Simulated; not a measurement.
# O6NbLaBa2, PBE: a self-consistent calculation at fixed positions

Program: an electronic-structure code (development build), plane waves with its own PAW datasets. The cell is strained, with displaced atoms. It was generated, and needn't be a real material.

## Input

Lengths are in Å, energies in eV and positions fractional. Keys for the starting density, mixing and convergence are left out.

```yaml
crystal:
  lattice:
    - [3.060292, 3.027944, 4.319419]
    - [3.070331, -3.052054, 4.329379]
    - [3.082423, 3.041927, -4.307812]
  atoms:
    - { symbol: O, position: [0.282289, 0.590777, 0.310401] }
    - { symbol: O, position: [0.723701, 0.415303, 0.697622] }
    - { symbol: Nb, position: [0.492732, 0.509102, 0.003044] }
    - { symbol: La, position: [0.991568, 0.507232, 0.501672] }
    - { symbol: Ba, position: [0.751971, 0.991111, 0.23665] }
    - { symbol: Ba, position: [0.2388, 0.009392, 0.760766] }
    - { symbol: O, position: [0.269509, 0.960959, 0.193811] }
    - { symbol: O, position: [0.23553, 0.531331, 0.808067] }
    - { symbol: O, position: [0.729798, 0.035961, 0.80355] }
    - { symbol: O, position: [0.76933, 0.463697, 0.194579] }
kpoints:
  mp_grid: { grid: [4, 4, 4], shift: [0.5, 0.0, 0.5] }
magnetization:
  spin_polarized: false
scf:
  occupations: { method: fermi_dirac }
  lower_state_search: "off"
hamiltonian:
  pseudopotentials: { kind: paw }
  xc: pbe
basis:
  ecutwfc: 420
```

## Result

- Free energy: -26120.6801 eV per cell, -2612.0680 eV per atom (its zero depends on the PAW datasets)
- Energy extrapolated to zero smearing: -26120.6801 eV per cell
- Valence electrons: 80
- k-points at the start of the run: 32
- Spin: not polarised

Electrons near each atom are the smooth valence density's integral over a sphere (radii in Å: O 0.95, Nb 1.40, La 1.40, Ba 1.40). The spheres may overlap, only waves up to 11 Å⁻¹ are summed, and the values aren't ionic charges.

| Atom | Electrons |
|---|---|
| O 1 | 5.71 |
| O 2 | 5.70 |
| Nb 3 | 12.05 |
| La 4 | 8.41 |
| Ba 5 | 7.36 |
| Ba 6 | 7.38 |
| O 7 | 5.71 |
| O 8 | 5.71 |
| O 9 | 5.69 |
| O 10 | 5.70 |

Long-wave Fourier components of the smooth valence density, as its integral over the cell times exp(-iG·r), in electrons:

| h k l | d, Å | Re | Im |
|---|---|---|---|
| 1 1 0 | 5.011 | 12.1 | -0.45 |
| 0 0 1 | 5.007 | 7.18 | 0.02 |
| 0 1 -1 | 4.977 | -4.72 | 0.03 |
| 1 0 0 | 4.962 | -4.10 | 0.00 |
| 0 1 0 | 4.332 | -13.3 | 0.90 |
| 1 0 1 | 4.318 | -13.4 | -0.04 |
| 1 1 -1 | 4.314 | 15.0 | 0.22 |
| 1 1 1 | 3.076 | 5.79 | -0.35 |
| 1 2 -1 | 3.061 | -12.6 | 0.06 |
| 0 1 -2 | 3.054 | -9.11 | 0.96 |
| 1 0 -1 | 3.052 | -8.91 | -0.79 |
| 2 1 0 | 3.049 | -12.4 | -1.48 |
| 1 -1 1 | 3.040 | 8.68 | 1.34 |
| 1 2 0 | 2.621 | -10.6 | 0.74 |

This state isn't known to be the ground state.
